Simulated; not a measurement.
# Cr2O4H2, PBEsol +U with spin-orbit coupling: a self-consistent calculation at fixed positions

Program: an electronic-structure code (development build), plane waves with its own PAW datasets. The cell matches entry 9012128 of the Crystallography Open Database, at 1.002 times its volume per atom.

## Input

Lengths are in Å, energies in eV and positions fractional. Keys for the starting density, mixing and convergence are left out.

```yaml
crystal:
  lattice:
    - [4.87584, 0.0, 0.0]
    - [0.0, 4.334524, 0.0]
    - [0.0, 0.0, 2.964727]
  atoms:
    - { symbol: Cr, position: [0.0, 0.2384, 0.0], spin: 3, spin_axis: [-0.49693, 0.48661, 0.71852] }
    - { symbol: Cr, position: [0.5, 0.7616, 0.5], spin: 3, spin_axis: [-0.49693, 0.48661, 0.71852] }
    - { symbol: O, position: [0.3205, 0.4816, 0.0] }
    - { symbol: O, position: [0.8205, 0.5184, 0.5] }
    - { symbol: O, position: [0.6207, 0.9925, 0.0] }
    - { symbol: O, position: [0.1207, 0.0075, 0.5] }
    - { symbol: H, position: [0.5093, 0.2044, 0.0] }
    - { symbol: H, position: [0.0093, 0.7956, 0.5] }
kpoints:
  mp_grid: { grid: [4, 4, 6], shift: [0.0, 0.5, 0.0] }
magnetization:
  noncollinear: true
  spin_orbit: true
scf:
  occupations: { method: gaussian, width: 0.112 }
hamiltonian:
  pseudopotentials: { kind: paw_fr }
  xc: pbesol
  hubbard:
    projectors: all-electron-ortho-atomic
    sites: [{ species: Cr, l: d, u_eff: 5.79 }]
basis:
  ecutwfc: 420
```

## Result

- Free energy: -8969.0874 eV per cell, -1121.1359 eV per atom (its zero depends on the PAW datasets)
- Energy extrapolated to zero smearing: -8969.0874 eV per cell
- Valence electrons: 54
- k-points at the start of the run: 96
- Spin: spinor wavefunctions
- Total spin moment of the cell: about (-4.5, 4.0, -0.1) μB

Electrons near each atom are the smooth valence density's integral over a sphere (radii in Å: Cr 1.40, O 0.95, H 0.66). The spheres may overlap, only waves up to 11 Å⁻¹ are summed, and the values aren't ionic charges. The spin moments are the program's own, under a smooth weight round each atom that overlaps its neighbours', so an atom can show some of a neighbour's spin and they needn't add up to the total.

| Atom | Electrons | Spin moment (x, y, z), μB |
|---|---|---|
| Cr 1 | 14.16 | -1.98, 1.84, -0.07 |
| Cr 2 | 14.16 | -2.04, 1.78, -0.07 |
| O 3 | 5.74 | -0.21, 0.19, -0.01 |
| O 4 | 5.74 | -0.21, 0.19, -0.01 |
| O 5 | 5.94 | -0.32, 0.28, -0.01 |
| O 6 | 5.94 | -0.31, 0.28, -0.01 |
| H 7 | 0.88 | -0.07, 0.06, 0.00 |
| H 8 | 0.88 | -0.07, 0.06, 0.00 |

Eigenvalues of the Hubbard occupation matrices (spin and orbital together):

- Cr 1 3d: 0.06 0.07 0.07 0.21 0.21 0.33 0.34 0.98 0.99 0.99
- Cr 2 3d: 0.06 0.07 0.07 0.21 0.21 0.33 0.34 0.98 0.99 0.99

Long-wave Fourier components of the smooth valence density, as the integral over the cell of the density times exp(-iG·r), in electrons:

| h k l | d, Å | Re | Im |
|---|---|---|---|
| 0 1 0 | 4.335 | 1.90 | 0.00 |
| 1 1 0 | 3.240 | -1.22 | -18.1 |
| 1 -1 0 | 3.240 | 1.22 | 18.1 |
| 1 0 1 | 2.533 | 6.42 | -1.68 |
| 1 0 -1 | 2.533 | 6.42 | -1.68 |
| 0 1 1 | 2.447 | 0.00 | -17.3 |
| 0 1 -1 | 2.447 | 0.00 | -17.3 |
| 2 0 0 | 2.438 | 12.3 | -1.82 |
| 1 1 1 | 2.187 | -1.24 | 10.8 |
| 1 1 -1 | 2.187 | -1.24 | 10.8 |
| 1 -1 1 | 2.187 | -1.24 | 10.8 |
| 1 -1 -1 | 2.187 | -1.24 | 10.8 |
| 0 2 0 | 2.167 | -1.50 | 0.00 |
| 2 1 0 | 2.125 | 5.75 | -11.6 |

This state isn't known to be the ground state.
